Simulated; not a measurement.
# Cu2Si2Sr, a composed functional: a self-consistent calculation at fixed positions

Program: an electronic-structure code (development build), plane waves with its own PAW datasets. The cell is strained, with displaced atoms. It was generated, and needn't be a real material.

## Input

Lengths are in Å, energies in eV and positions fractional. Keys for the starting density, mixing and convergence are left out.

```yaml
crystal:
  lattice:
    - [-0.08503, 3.986232, 0.026758]
    - [4.174007, -0.08503, -0.062419]
    - [2.118797, 1.918746, -4.975056]
  atoms:
    - { symbol: Cu, position: [0.743865, 0.214019, 0.515208] }
    - { symbol: Cu, position: [0.247328, 0.748253, 0.485018] }
    - { symbol: Si, position: [0.374285, 0.406531, 0.229691] }
    - { symbol: Si, position: [0.645732, 0.639077, 0.745678] }
    - { symbol: Sr, position: [0.007327, 0.029521, 0.024272] }
kpoints:
  mp_grid: { grid: [5, 5, 4], shift: [0.0, 0.0, 0.5] }
magnetization:
  spin_polarized: false
scf:
  occupations: { method: methfessel_paxton, width: 0.0956 }
  lower_state_search: "off"
hamiltonian:
  pseudopotentials: { kind: paw }
  xc: { exchange: rpbe, correlation: pbe }
basis:
  ecutwfc: 420
```

## Result

- Free energy: -18090.5073 eV per cell, -3618.1015 eV per atom (its zero depends on the PAW datasets)
- Energy extrapolated to zero smearing: -18090.5071 eV per cell
- Valence electrons: 56
- k-points at the start of the run: 50
- Spin: not polarised

Electrons near each atom are the smooth valence density's integral over a sphere (radii in Å: Cu 1.40, Si 1.40, Sr 1.40). The spheres may overlap, only waves up to 11 Å⁻¹ are summed, and the values aren't ionic charges.

| Atom | Electrons |
|---|---|
| Cu 1 | 18.78 |
| Cu 2 | 18.79 |
| Si 3 | 3.57 |
| Si 4 | 3.67 |
| Sr 5 | 8.24 |

Long-wave Fourier components of the smooth valence density, as its integral over the cell times exp(-iG·r), in electrons:

| h k l | d, Å | Re | Im |
|---|---|---|---|
| 0 0 1 | 4.955 | -26.6 | -1.06 |
| 0 1 1 | 3.885 | 2.63 | -1.90 |
| 0 1 0 | 3.804 | 6.55 | -0.30 |
| 1 0 0 | 3.712 | 3.16 | -0.13 |
| 1 0 1 | 3.680 | 0.28 | -1.26 |
| 1 -1 0 | 2.942 | -22.1 | 3.43 |
| 1 1 1 | 2.823 | -22.3 | -5.95 |
| 0 1 2 | 2.627 | 2.11 | -2.10 |
| 1 -1 -1 | 2.563 | 30.2 | -1.36 |
| 1 0 -1 | 2.558 | 7.37 | 0.35 |
| 0 1 -1 | 2.553 | -0.94 | -0.96 |
| 1 0 2 | 2.528 | 8.81 | -1.06 |
| 1 -1 1 | 2.497 | 29.6 | -2.41 |
| 0 0 2 | 2.478 | 28.1 | -1.27 |

This state isn't known to be the ground state.
